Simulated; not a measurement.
# Se4B4Co4, a composed functional: a self-consistent calculation at fixed positions

Program: an electronic-structure code (development build), plane waves with its own PAW datasets. The cell is a known structure type with other elements put in, at an estimated volume. It was generated, and needn't be a real material.

## Input

Lengths are in Å, energies in eV and positions fractional. Keys for the starting density, mixing and convergence are left out.

```yaml
crystal:
  lattice:
    - [6.27803, 0.0, 0.0]
    - [0.0, 3.534331, 0.0]
    - [0.0, 0.0, 7.254564]
  atoms:
    - { symbol: Se, position: [0.0271, 0.25, 0.1733] }
    - { symbol: Se, position: [0.4729, 0.75, 0.6733] }
    - { symbol: Se, position: [0.5271, 0.25, 0.3267] }
    - { symbol: Se, position: [0.9729, 0.75, 0.8267] }
    - { symbol: B, position: [0.2705, 0.25, 0.8614] }
    - { symbol: B, position: [0.2295, 0.75, 0.3614] }
    - { symbol: B, position: [0.7705, 0.25, 0.6386] }
    - { symbol: B, position: [0.7295, 0.75, 0.1386] }
    - { symbol: Co, position: [0.1478, 0.25, 0.5556] }
    - { symbol: Co, position: [0.3522, 0.75, 0.0556] }
    - { symbol: Co, position: [0.6478, 0.25, 0.9444] }
    - { symbol: Co, position: [0.8522, 0.75, 0.4444] }
kpoints:
  mp_grid: { grid: [3, 5, 3], shift: [0.5, 0.5, 0.0] }
magnetization:
  spin_polarized: false
scf:
  occupations: { method: cold, width: 0.0949 }
  lower_state_search: "off"
hamiltonian:
  pseudopotentials: { kind: paw }
  xc: { exchange: { b88: 0.35, pbe: 0.65 }, correlation: pbe }
basis:
  ecutwfc: 420
```

## Result

- Free energy: -43021.9208 eV per cell, -3585.1601 eV per atom (its zero depends on the PAW datasets)
- Energy extrapolated to zero smearing: -43021.9203 eV per cell
- Valence electrons: 144
- k-points at the start of the run: 12
- Spin: not polarised

Electrons near each atom are the smooth valence density's integral over a sphere (radii in Å: Se 1.40, B 1.15, Co 1.39). The spheres may overlap, only waves up to 11 Å⁻¹ are summed, and the values aren't ionic charges.

| Atom | Electrons |
|---|---|
| Se 1 | 14.83 |
| Se 2 | 14.83 |
| Se 3 | 14.83 |
| Se 4 | 14.83 |
| B 5 | 2.42 |
| B 6 | 2.42 |
| B 7 | 2.42 |
| B 8 | 2.42 |
| Co 9 | 16.51 |
| Co 10 | 16.51 |
| Co 11 | 16.51 |
| Co 12 | 16.51 |

Long-wave Fourier components of the smooth valence density, as its integral over the cell times exp(-iG·r), in electrons:

| h k l | d, Å | Re | Im |
|---|---|---|---|
| 1 0 1 | 4.747 | -9.84 | 0.00 |
| 1 0 -1 | 4.747 | -9.84 | 0.00 |
| 0 0 2 | 3.627 | 13.5 | 0.00 |
| 0 1 1 | 3.177 | -17.6 | 0.00 |
| 0 1 -1 | 3.177 | 17.6 | 0.00 |
| 1 0 2 | 3.141 | -27.3 | 0.00 |
| 1 0 -2 | 3.141 | 27.3 | 0.00 |
| 2 0 0 | 3.139 | 22.0 | 0.00 |
| 2 0 1 | 2.881 | 2.81 | 0.00 |
| 2 0 -1 | 2.881 | -2.81 | 0.00 |
| 1 1 1 | 2.835 | 30.5 | 0.00 |
| 1 1 -1 | 2.835 | 30.5 | 0.00 |
| 1 -1 1 | 2.835 | -30.5 | 0.00 |
| 1 -1 -1 | 2.835 | -30.5 | 0.00 |

This state isn't known to be the ground state.
